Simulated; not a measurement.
# Ti2O2, r2SCAN +U: a self-consistent calculation at fixed positions

Program: an electronic-structure code (development build), plane waves with its own PAW datasets. The cell is a known structure type with other elements put in, at an estimated volume. It was generated, and needn't be a real material.

## Input

Lengths are in Å, energies in eV and positions fractional. Keys for the starting density, mixing and convergence are left out.

```yaml
crystal:
  lattice:
    - [4.52644676, 2.26322338, 2.26322338]
    - [2.26322338, 4.52644676, 2.26322338]
    - [2.26322338, 2.26322338, 4.52644676]
  atoms:
    - { symbol: Ti, position: [0.0, 0.0, 0.0], spin: 2.0 }
    - { symbol: Ti, position: [0.5, 0.5, 0.5], spin: -2.0 }
    - { symbol: O, position: [0.25, 0.25, 0.25] }
    - { symbol: O, position: [0.75, 0.75, 0.75] }
kpoints:
  mp_grid: { grid: [7, 7, 7], shift: [0.0, 0.0, 0.0] }
magnetization:
  spin_polarized: true
scf:
  occupations: { method: gaussian, width: 0.0183 }
hamiltonian:
  pseudopotentials: { kind: paw }
  xc: r2scan
  hubbard:
    projectors: all-electron-ortho-atomic
    sites: [{ species: Ti, l: d, u_eff: 2.43 }]
basis:
  ecutwfc: 500
```

## Result

- Free energy: -6147.7885 eV per cell, -1536.9471 eV per atom (its zero depends on the PAW datasets)
- Energy extrapolated to zero smearing: -6147.7885 eV per cell
- Valence electrons: 36
- k-points at the start of the run: 172 (the crystal's symmetry wasn't imposed)
- Spin: collinear
- Total spin moment of the cell: about 0.0 μB

Electrons near each atom are the smooth valence density's integral over a sphere (radii in Å: Ti 1.40, O 0.95). The spheres may overlap, only waves up to 11 Å⁻¹ are summed, and the values aren't ionic charges. The spin moments are the program's own, from other spheres that don't overlap.

| Atom | Electrons | Spin moment, μB |
|---|---|---|
| Ti 1 | 10.91 | 1.39 |
| Ti 2 | 10.91 | -1.39 |
| O 3 | 5.75 | 0.00 |
| O 4 | 5.75 | 0.00 |

Long-wave Fourier components of the smooth valence density, as its integral over the cell times exp(-iG·r), in electrons:

| h k l | d, Å | Re | Im |
|---|---|---|---|
| 0 1 1 | 2.613 | 4.92 | 0.00 |
| 1 0 1 | 2.613 | 4.92 | 0.00 |
| 1 1 0 | 2.613 | 5.06 | 0.00 |
| 2 2 2 | 2.613 | 4.92 | 0.00 |
| 1 1 2 | 2.263 | 18.5 | 0.00 |
| 1 2 1 | 2.263 | 18.5 | 0.00 |
| 2 1 1 | 2.263 | 18.5 | 0.00 |
| 0 1 -1 | 1.600 | 11.3 | 0.00 |
| 1 -1 0 | 1.600 | 10.8 | 0.00 |
| 3 2 3 | 1.600 | 10.8 | 0.00 |
| 1 0 -1 | 1.600 | 11.3 | 0.00 |
| 2 3 3 | 1.600 | 10.8 | 0.00 |
| 3 3 2 | 1.600 | 11.3 | 0.00 |
| 2 1 3 | 1.365 | 2.10 | 0.00 |

This state isn't known to be the ground state.
